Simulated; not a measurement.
# Li4In4S8, PBE: a self-consistent calculation at fixed positions

Program: an electronic-structure code (development build), plane waves with its own PAW datasets. The cell is a slab in vacuum. It was generated, and needn't be a real material.

## Input

Lengths are in Å, energies in eV and positions fractional. Keys for the starting density, mixing and convergence are left out.

```yaml
crystal:
  lattice:
    - [7.191965, 0.0, 0.0]
    - [-0.054864, -6.404555, 0.0]
    - [0.0, 0.0, 22.14827466]
  atoms:
    - { symbol: Li, position: [0.047066, 0.556409, 0.54635616] }
    - { symbol: Li, position: [0.566574, 0.56272, 0.44308801] }
    - { symbol: Li, position: [0.873712, 0.073752, 0.6387789] }
    - { symbol: Li, position: [0.444793, 0.100111, 0.36246038] }
    - { symbol: In, position: [0.411848, 0.059962, 0.54255208] }
    - { symbol: In, position: [0.911928, 0.037813, 0.44034189] }
    - { symbol: In, position: [0.55785, 0.543568, 0.65126669] }
    - { symbol: In, position: [0.083707, 0.568001, 0.35074273] }
    - { symbol: S, position: [0.568944, 0.156707, 0.43734317] }
    - { symbol: S, position: [0.061436, 0.184059, 0.53348637] }
    - { symbol: S, position: [0.394157, 0.642801, 0.35805867] }
    - { symbol: S, position: [0.899055, 0.651535, 0.63441063] }
    - { symbol: S, position: [0.369124, 0.661686, 0.53546058] }
    - { symbol: S, position: [0.908034, 0.658768, 0.45219861] }
    - { symbol: S, position: [0.572149, 0.166567, 0.64108845] }
    - { symbol: S, position: [0.066197, 0.160567, 0.34873331] }
kpoints:
  mp_grid: { grid: [3, 3, 1], shift: [0.5, 0.0, 0.0] }
magnetization:
  spin_polarized: false
scf:
  occupations: { method: fermi_dirac }
hamiltonian:
  pseudopotentials: { kind: paw }
  xc: pbe
basis:
  ecutwfc: 420
efield:
  axis: 3
  dipole_correction: true
  amplitude: 0.0
```

## Result

- Free energy: -30435.3650 eV per cell, -1902.2103 eV per atom (its zero depends on the PAW datasets)
- Energy extrapolated to zero smearing: -30435.3229 eV per cell
- Valence electrons: 112
- k-points at the start of the run: 5
- Spin: not polarised

Electrons near each atom are the smooth valence density's integral over a sphere (radii in Å: Li 1.40, In 1.40, S 1.32). The spheres may overlap, only waves up to 11 Å⁻¹ are summed, and the values aren't ionic charges.

| Atom | Electrons |
|---|---|
| Li 1 | 2.97 |
| Li 2 | 2.74 |
| Li 3 | 2.58 |
| Li 4 | 3.05 |
| In 5 | 11.30 |
| In 6 | 11.50 |
| In 7 | 11.29 |
| In 8 | 11.41 |
| S 9 | 5.37 |
| S 10 | 5.27 |
| S 11 | 5.30 |
| S 12 | 5.16 |
| S 13 | 5.17 |
| S 14 | 5.29 |
| S 15 | 5.31 |
| S 16 | 5.24 |

Long-wave Fourier components of the smooth valence density, as its integral over the cell times exp(-iG·r), in electrons:

| h k l | d, Å | Re | Im |
|---|---|---|---|
| 0 0 1 | 22.148 | -86.3 | -3.29 |
| 0 0 2 | 11.074 | 29.8 | 4.69 |
| 0 0 3 | 7.383 | 15.6 | -3.93 |
| 1 0 0 | 7.192 | -0.13 | -1.17 |
| 1 0 1 | 6.840 | -11.2 | -17.0 |
| 1 0 -1 | 6.840 | 10.8 | 19.1 |
| 0 1 0 | 6.405 | -1.59 | -0.62 |
| 0 1 1 | 6.152 | -3.94 | 0.09 |
| 0 1 -1 | 6.152 | -5.27 | 3.82 |
| 1 0 2 | 6.032 | 9.16 | 21.3 |
| 1 0 -2 | 6.032 | -7.52 | -23.6 |
| 0 1 2 | 5.544 | 15.9 | -1.90 |
| 0 1 -2 | 5.544 | 17.8 | -7.30 |
| 0 0 4 | 5.537 | -24.0 | 2.07 |

This state isn't known to be the ground state.
